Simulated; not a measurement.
# Mo2O8Cl2Fe2, a composed functional: a self-consistent calculation at fixed positions

Program: an electronic-structure code (development build), plane waves with its own PAW datasets. The cell matches entry 1530888 of the Crystallography Open Database, at 1.003 times its volume per atom.

## Input

Lengths are in Å, energies in eV and positions fractional. Keys for the starting density, mixing and convergence are left out.

```yaml
crystal:
  lattice:
    - [6.692082, 0.0, 0.0]
    - [0.0, 6.692082, 0.0]
    - [0.0, 0.0, 5.094167]
  atoms:
    - { symbol: Mo, position: [0.75, 0.25, 0.0] }
    - { symbol: Mo, position: [0.25, 0.75, 0.0] }
    - { symbol: O, position: [0.25, 0.9608, 0.2067] }
    - { symbol: O, position: [0.5392, 0.25, 0.2067] }
    - { symbol: O, position: [0.25, 0.5392, 0.2067] }
    - { symbol: O, position: [0.9608, 0.25, 0.2067] }
    - { symbol: O, position: [0.75, 0.0392, 0.7933] }
    - { symbol: O, position: [0.0392, 0.75, 0.7933] }
    - { symbol: O, position: [0.75, 0.4608, 0.7933] }
    - { symbol: O, position: [0.4608, 0.75, 0.7933] }
    - { symbol: Cl, position: [0.25, 0.25, 0.7091] }
    - { symbol: Cl, position: [0.75, 0.75, 0.2909] }
    - { symbol: Fe, position: [0.25, 0.25, 0.2704] }
    - { symbol: Fe, position: [0.75, 0.75, 0.7296] }
kpoints:
  mp_grid: { grid: [3, 3, 4], shift: [0.0, 0.0, 0.5] }
magnetization:
  spin_polarized: false
scf:
  occupations: { method: fermi_dirac }
  lower_state_search: "off"
hamiltonian:
  pseudopotentials: { kind: paw }
  xc: { exchange: r2scan, correlation: pbe }
basis:
  ecutwfc: 500
```

## Result

- Free energy: -25620.5539 eV per cell, -1830.0396 eV per atom (its zero depends on the PAW datasets)
- Energy extrapolated to zero smearing: -25620.3592 eV per cell
- Valence electrons: 122
- k-points at the start of the run: 6
- Spin: not polarised

Electrons near each atom are the smooth valence density's integral over a sphere (radii in Å: Mo 1.40, O 0.95, Cl 1.28, Fe 1.40). The spheres may overlap, only waves up to 11 Å⁻¹ are summed, and the values aren't ionic charges.

| Atom | Electrons |
|---|---|
| Mo 1 | 14.39 |
| Mo 2 | 14.39 |
| O 3 | 5.78 |
| O 4 | 5.78 |
| O 5 | 5.78 |
| O 6 | 5.78 |
| O 7 | 5.78 |
| O 8 | 5.78 |
| O 9 | 5.78 |
| O 10 | 5.78 |
| Cl 11 | 6.23 |
| Cl 12 | 6.23 |
| Fe 13 | 15.88 |
| Fe 14 | 15.88 |

Long-wave Fourier components of the smooth valence density, as its integral over the cell times exp(-iG·r), in electrons:

| h k l | d, Å | Re | Im |
|---|---|---|---|
| 0 0 1 | 5.094 | 26.6 | 0.00 |
| 1 1 0 | 4.732 | -6.30 | 0.00 |
| 1 -1 0 | 4.732 | 6.30 | 0.00 |
| 0 1 1 | 4.053 | -31.1 | 0.00 |
| 0 1 -1 | 4.053 | 31.1 | 0.00 |
| 1 0 1 | 4.053 | -31.1 | 0.00 |
| 1 0 -1 | 4.053 | 31.1 | 0.00 |
| 1 1 1 | 3.467 | 24.8 | 0.00 |
| 1 1 -1 | 3.467 | 24.8 | 0.00 |
| 1 -1 1 | 3.467 | -24.8 | 0.00 |
| 1 -1 -1 | 3.467 | -24.8 | 0.00 |
| 0 2 0 | 3.346 | -50.2 | 0.00 |
| 2 0 0 | 3.346 | -50.2 | 0.00 |
| 0 2 1 | 2.797 | -9.91 | 0.00 |

This state isn't known to be the ground state.
